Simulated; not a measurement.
# Pd4Ta2, a composed functional: a self-consistent calculation at fixed positions

Program: an electronic-structure code (development build), plane waves with its own PAW datasets. The cell is strained, with displaced atoms. It was generated, and needn't be a real material.

## Input

Lengths are in Å, energies in eV and positions fractional. Keys for the starting density, mixing and convergence are left out.

```yaml
crystal:
  lattice:
    - [2.920297, -0.020278, 3.775525]
    - [2.913993, -0.016993, -3.770708]
    - [1.429979, 4.205059, -1.887174]
  atoms:
    - { symbol: Pd, position: [0.467042, 0.148422, 0.658006] }
    - { symbol: Pd, position: [0.953923, 0.722146, 0.685185] }
    - { symbol: Pd, position: [0.02795, 0.295851, 0.404455] }
    - { symbol: Pd, position: [0.524376, 0.842362, 0.302889] }
    - { symbol: Ta, position: [0.08464, 0.01698, 0.102374] }
    - { symbol: Ta, position: [0.471684, 0.552254, 0.008473] }
kpoints:
  mp_grid: { grid: [4, 5, 4], shift: [0.0, 0.0, 0.5] }
magnetization:
  spin_polarized: false
scf:
  occupations: { method: fermi_dirac }
  lower_state_search: "off"
hamiltonian:
  pseudopotentials: { kind: paw }
  xc: { exchange: r2scan, correlation: pbesol }
basis:
  ecutwfc: 500
```

## Result

- Free energy: -47887.8853 eV per cell, -7981.3142 eV per atom (its zero depends on the PAW datasets)
- Energy extrapolated to zero smearing: -47887.8225 eV per cell
- Valence electrons: 98
- k-points at the start of the run: 40
- Spin: not polarised

Electrons near each atom are the smooth valence density's integral over a sphere (radii in Å: Pd 1.40, Ta 1.40). The spheres may overlap, only waves up to 11 Å⁻¹ are summed, and the values aren't ionic charges.

| Atom | Electrons |
|---|---|
| Pd 1 | 17.73 |
| Pd 2 | 17.75 |
| Pd 3 | 17.84 |
| Pd 4 | 17.88 |
| Ta 5 | 11.50 |
| Ta 6 | 11.44 |

Long-wave Fourier components of the smooth valence density, as the integral over the cell of the density times exp(-iG·r), in electrons:

| h k l | d, Å | Re | Im |
|---|---|---|---|
| 1 0 0 | 4.619 | -1.50 | -5.69 |
| 0 0 1 | 4.213 | -13.8 | -2.33 |
| 0 1 0 | 4.062 | 10.1 | 2.64 |
| 0 1 1 | 4.029 | -4.30 | 5.00 |
| 1 -1 -1 | 3.445 | -20.7 | 0.12 |
| 1 -1 0 | 3.443 | 2.86 | 0.56 |
| 1 0 -1 | 3.130 | -3.38 | -4.97 |
| 1 0 1 | 3.096 | -8.75 | -0.83 |
| 1 1 0 | 2.768 | -14.8 | -5.26 |
| 1 1 1 | 2.746 | -8.05 | -5.59 |
| 0 1 -1 | 2.409 | -2.51 | 9.28 |
| 0 1 2 | 2.389 | -6.27 | -18.7 |
| 2 0 0 | 2.310 | 39.1 | 0.43 |
| 1 -2 -1 | 2.308 | -3.41 | 6.88 |

This state isn't known to be the ground state.
